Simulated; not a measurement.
# Cr8Ti4, a composed functional: a self-consistent calculation at fixed positions

Program: an electronic-structure code (development build), plane waves with its own PAW datasets. The cell is strained, with displaced atoms. It was generated, and needn't be a real material.

## Input

Lengths are in Å, energies in eV and positions fractional. Keys for the starting density, mixing and convergence are left out.

```yaml
crystal:
  lattice:
    - [5.02009, -0.12828, -0.038801]
    - [-2.621139, 4.420759, -0.017296]
    - [-0.062977, -0.068775, 7.973437]
  atoms:
    - { symbol: Cr, position: [0.797878, 0.648903, 0.259667] }
    - { symbol: Cr, position: [0.210181, 0.860364, 0.753677] }
    - { symbol: Cr, position: [0.37193, 0.198736, 0.247192] }
    - { symbol: Cr, position: [0.146125, 0.312309, 0.753097] }
    - { symbol: Cr, position: [0.851952, 0.194467, 0.262114] }
    - { symbol: Cr, position: [0.651045, 0.826452, 0.73217] }
    - { symbol: Cr, position: [0.952989, 0.995853, 0.983632] }
    - { symbol: Cr, position: [0.993331, 0.022125, 0.502119] }
    - { symbol: Ti, position: [0.315547, 0.6614, 0.055801] }
    - { symbol: Ti, position: [0.693204, 0.352412, 0.586877] }
    - { symbol: Ti, position: [0.332693, 0.683472, 0.424135] }
    - { symbol: Ti, position: [0.670572, 0.356304, 0.915202] }
kpoints:
  mp_grid: { grid: [4, 4, 3], shift: [0.0, 0.5, 0.5] }
magnetization:
  spin_polarized: false
scf:
  occupations: { method: fermi_dirac, width: 0.0198 }
  lower_state_search: "off"
hamiltonian:
  pseudopotentials: { kind: paw }
  xc: { exchange: { rpw86: 0.25, pbe: 0.75 }, correlation: lda }
basis:
  ecutwfc: 420
```

## Result

- Free energy: -37380.5867 eV per cell, -3115.0489 eV per atom (its zero depends on the PAW datasets)
- Energy extrapolated to zero smearing: -37380.5785 eV per cell
- Valence electrons: 160
- k-points at the start of the run: 24
- Spin: not polarised

Electrons near each atom are the smooth valence density's integral over a sphere (radii in Å: Cr 1.40, Ti 1.40). The spheres may overlap, only waves up to 11 Å⁻¹ are summed, and the values aren't ionic charges.

| Atom | Electrons |
|---|---|
| Cr 1 | 13.76 |
| Cr 2 | 13.74 |
| Cr 3 | 13.72 |
| Cr 4 | 13.90 |
| Cr 5 | 13.71 |
| Cr 6 | 13.93 |
| Cr 7 | 13.68 |
| Cr 8 | 13.79 |
| Ti 9 | 10.84 |
| Ti 10 | 10.95 |
| Ti 11 | 10.88 |
| Ti 12 | 10.94 |

Long-wave Fourier components of the smooth valence density, as its integral over the cell times exp(-iG·r), in electrons:

| h k l | d, Å | Re | Im |
|---|---|---|---|
| 0 0 1 | 7.972 | -1.91 | 4.00 |
| 1 -1 0 | 4.445 | 13.0 | 5.00 |
| 0 1 0 | 4.352 | 11.8 | -3.68 |
| 1 0 0 | 4.252 | 11.7 | 5.07 |
| 0 0 2 | 3.986 | -23.7 | 4.51 |
| 1 -1 -1 | 3.891 | 6.65 | -0.18 |
| 1 -1 1 | 3.873 | -6.00 | -1.12 |
| 0 1 -1 | 3.848 | 4.76 | -5.41 |
| 0 1 1 | 3.792 | -7.99 | 6.79 |
| 1 0 -1 | 3.787 | -7.80 | -2.86 |
| 1 0 1 | 3.717 | 6.07 | 0.23 |
| 1 -1 -2 | 2.975 | 0.78 | 4.97 |
| 0 1 -2 | 2.966 | 2.15 | 4.99 |
| 1 -1 2 | 2.959 | 1.51 | 5.87 |

This state isn't known to be the ground state.
